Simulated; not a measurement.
# SiF3, a composed functional: a self-consistent calculation at fixed positions

Program: an electronic-structure code (development build), plane waves with its own PAW datasets. The system is an isolated atom, molecule or cluster in a periodic box.

## Input

Lengths are in Å, energies in eV and positions fractional. Keys for the starting density, mixing and convergence are left out.

```yaml
crystal:
  lattice:
    - [11.29406, 0.0, 0.0]
    - [0.0, 12.562266, 0.0]
    - [0.0, 0.0, 12.424626]
  atoms:
    - { symbol: Si, position: [0.453578037, 0.51806415, 0.472675606] }
    - { symbol: F, position: [0.494663107, 0.49728613, 0.587694842] }
    - { symbol: F, position: [0.476420288, 0.407787693, 0.412305158] }
    - { symbol: F, position: [0.546421963, 0.592212307, 0.418271686] }
kpoints:
  mp_grid: { grid: [1, 1, 1], shift: [0.0, 0.0, 0.0] }
magnetization:
  spin_polarized: true
scf:
  occupations: { method: fermi_dirac }
hamiltonian:
  pseudopotentials: { kind: paw }
  xc:
    exchange: { pbe: { weight: 1.0, kappa: 1.273, mu: 0.1983 } }
    correlation: pbe
basis:
  ecutwfc: 420
```

## Result

- Free energy: -3059.0682 eV per cell, -764.7671 eV per atom (its zero depends on the PAW datasets)
- Energy extrapolated to zero smearing: -3059.0682 eV per cell
- Valence electrons: 25
- k-points at the start of the run: 1
- Spin: collinear
- Total spin moment of the cell: about 1.0 μB

Electrons near each atom are the smooth valence density's integral over a sphere (radii in Å: Si 1.40, F 0.96). The spheres may overlap, only waves up to 11 Å⁻¹ are summed, and the values aren't ionic charges. The spin moments are the program's own, from other spheres that don't overlap.

| Atom | Electrons | Spin moment, μB |
|---|---|---|
| Si 1 | 7.34 | 0.08 |
| F 2 | 6.83 | 0.05 |
| F 3 | 6.79 | 0.05 |
| F 4 | 6.81 | 0.05 |

Long-wave Fourier components of the smooth valence density, as its integral over the cell times exp(-iG·r), in electrons:

| h k l | d, Å | Re | Im |
|---|---|---|---|
| 0 1 0 | 12.562 | -22.1 | 0.24 |
| 0 0 1 | 12.425 | -21.3 | -4.04 |
| 1 0 0 | 11.294 | -23.7 | -0.18 |
| 0 1 1 | 8.834 | 18.8 | 2.47 |
| 0 1 -1 | 8.834 | 18.8 | -3.08 |
| 1 1 0 | 8.399 | 19.4 | 0.21 |
| 1 -1 0 | 8.399 | 22.5 | 0.35 |
| 1 0 1 | 8.357 | 20.6 | 3.90 |
| 1 0 -1 | 8.357 | 19.8 | -3.52 |
| 1 1 1 | 6.958 | -16.8 | -1.83 |
| 1 1 -1 | 6.958 | -16.3 | 1.59 |
| 1 -1 1 | 6.958 | -19.6 | -3.74 |
| 1 -1 -1 | 6.958 | -18.7 | 2.89 |
| 0 2 0 | 6.281 | 14.6 | -0.35 |

This state isn't known to be the ground state.
